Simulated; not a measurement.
# As2I4, a composed functional: a self-consistent calculation at fixed positions

Program: an electronic-structure code (development build), plane waves with its own PAW datasets. The cell is a known structure type with other elements put in, then strained and with its atoms displaced. It was generated, and needn't be a real material.

## Input

Lengths are in Å, energies in eV and positions fractional. Keys for the starting density, mixing and convergence are left out.

```yaml
crystal:
  lattice:
    - [4.474723, -0.034359, -0.094093]
    - [0.956512, 6.868219, -0.137069]
    - [1.89506, 0.753565, 6.794868]
  atoms:
    - { symbol: As, position: [0.587653, 0.097023, 0.990156] }
    - { symbol: As, position: [0.347426, 0.865465, 0.01322] }
    - { symbol: I, position: [0.448946, 0.238022, 0.651054] }
    - { symbol: I, position: [0.604455, 0.746599, 0.342663] }
    - { symbol: I, position: [0.12829, 0.338088, 0.199423] }
    - { symbol: I, position: [0.851435, 0.674114, 0.796305] }
kpoints:
  mp_grid: { grid: [4, 3, 3], shift: [0.0, 0.5, 0.0] }
magnetization:
  spin_polarized: false
scf:
  occupations: { method: fermi_dirac, width: 0.0101 }
  lower_state_search: "off"
hamiltonian:
  pseudopotentials: { kind: paw }
  xc: { exchange: { pbe: 0.89, slater: 0.11 }, correlation: pbe }
basis:
  ecutwfc: 420
```

## Result

- Free energy: -39640.4467 eV per cell, -6606.7411 eV per atom (its zero depends on the PAW datasets)
- Energy extrapolated to zero smearing: -39640.4467 eV per cell
- Valence electrons: 98
- k-points at the start of the run: 19
- Spin: not polarised

Electrons near each atom are the smooth valence density's integral over a sphere (radii in Å: As 1.40, I 1.40). The spheres may overlap, only waves up to 11 Å⁻¹ are summed, and the values aren't ionic charges.

| Atom | Electrons |
|---|---|
| As 1 | 14.35 |
| As 2 | 14.28 |
| I 3 | 15.03 |
| I 4 | 15.00 |
| I 5 | 15.02 |
| I 6 | 15.02 |

Long-wave Fourier components of the smooth valence density, as its integral over the cell times exp(-iG·r), in electrons:

| h k l | d, Å | Re | Im |
|---|---|---|---|
| 0 1 0 | 6.846 | 6.12 | 2.94 |
| 0 0 1 | 6.845 | 19.1 | -0.51 |
| 0 1 1 | 5.087 | 15.2 | 4.36 |
| 0 1 -1 | 4.627 | 12.6 | 0.59 |
| 1 0 0 | 4.314 | -22.9 | 1.34 |
| 1 0 1 | 4.109 | -9.26 | -7.80 |
| 1 1 0 | 3.835 | -37.3 | 0.19 |
| 1 1 1 | 3.794 | -25.1 | -0.47 |
| 1 -1 0 | 3.489 | -3.95 | -3.14 |
| 0 2 0 | 3.423 | -31.3 | -0.69 |
| 0 0 2 | 3.423 | -4.98 | -1.32 |
| 1 0 -1 | 3.317 | 8.63 | -2.46 |
| 1 -1 1 | 3.303 | 11.0 | -1.14 |
| 0 2 1 | 3.184 | 30.6 | 1.48 |

This state isn't known to be the ground state.
